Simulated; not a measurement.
# Ca4Cd2As4, PBE: a self-consistent calculation at fixed positions

Program: an electronic-structure code (development build), plane waves with its own PAW datasets. The cell is strained, with displaced atoms. It was generated, and needn't be a real material.

## Input

Lengths are in Å, energies in eV and positions fractional. Keys for the starting density, mixing and convergence are left out.

```yaml
crystal:
  lattice:
    - [4.256271, 0.223416, 0.121134]
    - [1.700944, -7.565661, 0.109301]
    - [-0.200429, 0.042172, -7.210131]
  atoms:
    - { symbol: Ca, position: [0.309447, 0.414283, 0.414679] }
    - { symbol: Ca, position: [0.643091, 0.578375, 0.927865] }
    - { symbol: Ca, position: [0.458943, 0.0696, 0.761666] }
    - { symbol: Ca, position: [0.553468, 0.937067, 0.299115] }
    - { symbol: Cd, position: [0.139175, 0.797171, 0.629984] }
    - { symbol: Cd, position: [0.915708, 0.179842, 0.137907] }
    - { symbol: As, position: [0.023, 0.874407, 0.99227] }
    - { symbol: As, position: [0.973156, 0.13531, 0.485064] }
    - { symbol: As, position: [0.255361, 0.399769, 0.031122] }
    - { symbol: As, position: [0.648977, 0.63415, 0.479068] }
kpoints:
  mp_grid: { grid: [4, 3, 3], shift: [0.5, 0.5, 0.0] }
magnetization:
  spin_polarized: false
scf:
  occupations: { method: fermi_dirac }
  lower_state_search: "off"
hamiltonian:
  pseudopotentials: { kind: paw }
  xc: pbe
basis:
  ecutwfc: 420
```

## Result

- Free energy: -43207.5847 eV per cell, -4320.7585 eV per atom (its zero depends on the PAW datasets)
- Energy extrapolated to zero smearing: -43207.5844 eV per cell
- Valence electrons: 140
- k-points at the start of the run: 18
- Spin: not polarised

Electrons near each atom are the smooth valence density's integral over a sphere (radii in Å: Ca 1.40, Cd 1.40, As 1.40). The spheres may overlap, only waves up to 11 Å⁻¹ are summed, and the values aren't ionic charges.

| Atom | Electrons |
|---|---|
| Ca 1 | 8.68 |
| Ca 2 | 8.58 |
| Ca 3 | 8.51 |
| Ca 4 | 8.61 |
| Cd 5 | 18.89 |
| Cd 6 | 18.98 |
| As 7 | 14.16 |
| As 8 | 14.27 |
| As 9 | 14.26 |
| As 10 | 14.28 |

Long-wave Fourier components of the smooth valence density, as its integral over the cell times exp(-iG·r), in electrons:

| h k l | d, Å | Re | Im |
|---|---|---|---|
| 0 1 0 | 7.644 | 12.6 | 1.91 |
| 0 0 1 | 7.201 | -2.43 | -6.07 |
| 0 1 -1 | 5.286 | 21.1 | -15.5 |
| 0 1 1 | 5.198 | -24.9 | -12.4 |
| 1 0 0 | 4.197 | 19.9 | -6.85 |
| 1 1 0 | 3.970 | 23.4 | -4.06 |
| 0 2 0 | 3.822 | -5.99 | -3.65 |
| 1 0 -1 | 3.712 | -3.83 | 1.36 |
| 0 0 2 | 3.600 | 35.9 | -12.4 |
| 1 1 -1 | 3.565 | 5.04 | 11.0 |
| 1 0 1 | 3.547 | 19.5 | -5.19 |
| 1 -1 0 | 3.444 | 22.1 | 12.2 |
| 0 2 -1 | 3.400 | 9.09 | 21.3 |
| 1 1 1 | 3.394 | -8.17 | 15.8 |

This state isn't known to be the ground state.
